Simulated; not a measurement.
# Ba2Ag2Bi2, a composed functional: a self-consistent calculation at fixed positions

Program: an electronic-structure code (development build), plane waves with its own PAW datasets. The cell is strained, with displaced atoms. It was generated, and needn't be a real material.

## Input

Lengths are in Å, energies in eV and positions fractional. Keys for the starting density, mixing and convergence are left out.

```yaml
crystal:
  lattice:
    - [4.985157, -0.047592, -0.029878]
    - [-2.533795, 4.249008, 0.15912]
    - [-0.055165, 0.307386, 9.108123]
  atoms:
    - { symbol: Ba, position: [0.085122, 0.103009, 0.950264] }
    - { symbol: Ba, position: [0.046334, 0.055256, 0.488637] }
    - { symbol: Ag, position: [0.326831, 0.677274, 0.266876] }
    - { symbol: Ag, position: [0.669775, 0.384695, 0.728028] }
    - { symbol: Bi, position: [0.315546, 0.691481, 0.765633] }
    - { symbol: Bi, position: [0.717038, 0.382515, 0.304171] }
kpoints:
  mp_grid: { grid: [4, 4, 2], shift: [0.5, 0.5, 0.0] }
magnetization:
  spin_polarized: false
scf:
  occupations: { method: fermi_dirac }
  lower_state_search: "off"
hamiltonian:
  pseudopotentials: { kind: paw }
  xc: { exchange: r2scan, correlation: pbesol }
basis:
  ecutwfc: 500
```

## Result

- Free energy: -52028.8989 eV per cell, -8671.4831 eV per atom (its zero depends on the PAW datasets)
- Energy extrapolated to zero smearing: -52028.8982 eV per cell
- Valence electrons: 88
- k-points at the start of the run: 16
- Spin: not polarised

Electrons near each atom are the smooth valence density's integral over a sphere (radii in Å: Ba 1.40, Ag 1.40, Bi 1.40). The spheres may overlap, only waves up to 11 Å⁻¹ are summed, and the values aren't ionic charges.

| Atom | Electrons |
|---|---|
| Ba 1 | 7.42 |
| Ba 2 | 7.42 |
| Ag 3 | 18.11 |
| Ag 4 | 18.11 |
| Bi 5 | 13.11 |
| Bi 6 | 13.05 |

Long-wave Fourier components of the smooth valence density, as the integral over the cell of the density times exp(-iG·r), in electrons:

| h k l | d, Å | Re | Im |
|---|---|---|---|
| 0 0 1 | 9.092 | -8.13 | 2.64 |
| 0 0 2 | 4.546 | -39.5 | 12.6 |
| 1 -1 0 | 4.327 | -14.6 | -3.39 |
| 1 0 0 | 4.256 | -11.0 | -3.94 |
| 0 1 0 | 4.217 | -20.5 | 1.22 |
| 1 -1 -1 | 3.976 | -8.56 | 0.35 |
| 0 1 1 | 3.929 | 11.3 | 1.90 |
| 1 0 1 | 3.892 | -5.20 | -6.99 |
| 1 -1 1 | 3.841 | 12.8 | 8.82 |
| 1 0 -1 | 3.819 | 7.90 | -4.18 |
| 0 1 -1 | 3.731 | -4.55 | 2.20 |
| 1 -1 -2 | 3.206 | 29.2 | 4.39 |
| 0 1 2 | 3.202 | 27.8 | -10.4 |
| 1 0 2 | 3.146 | 26.0 | -0.03 |

This state isn't known to be the ground state.
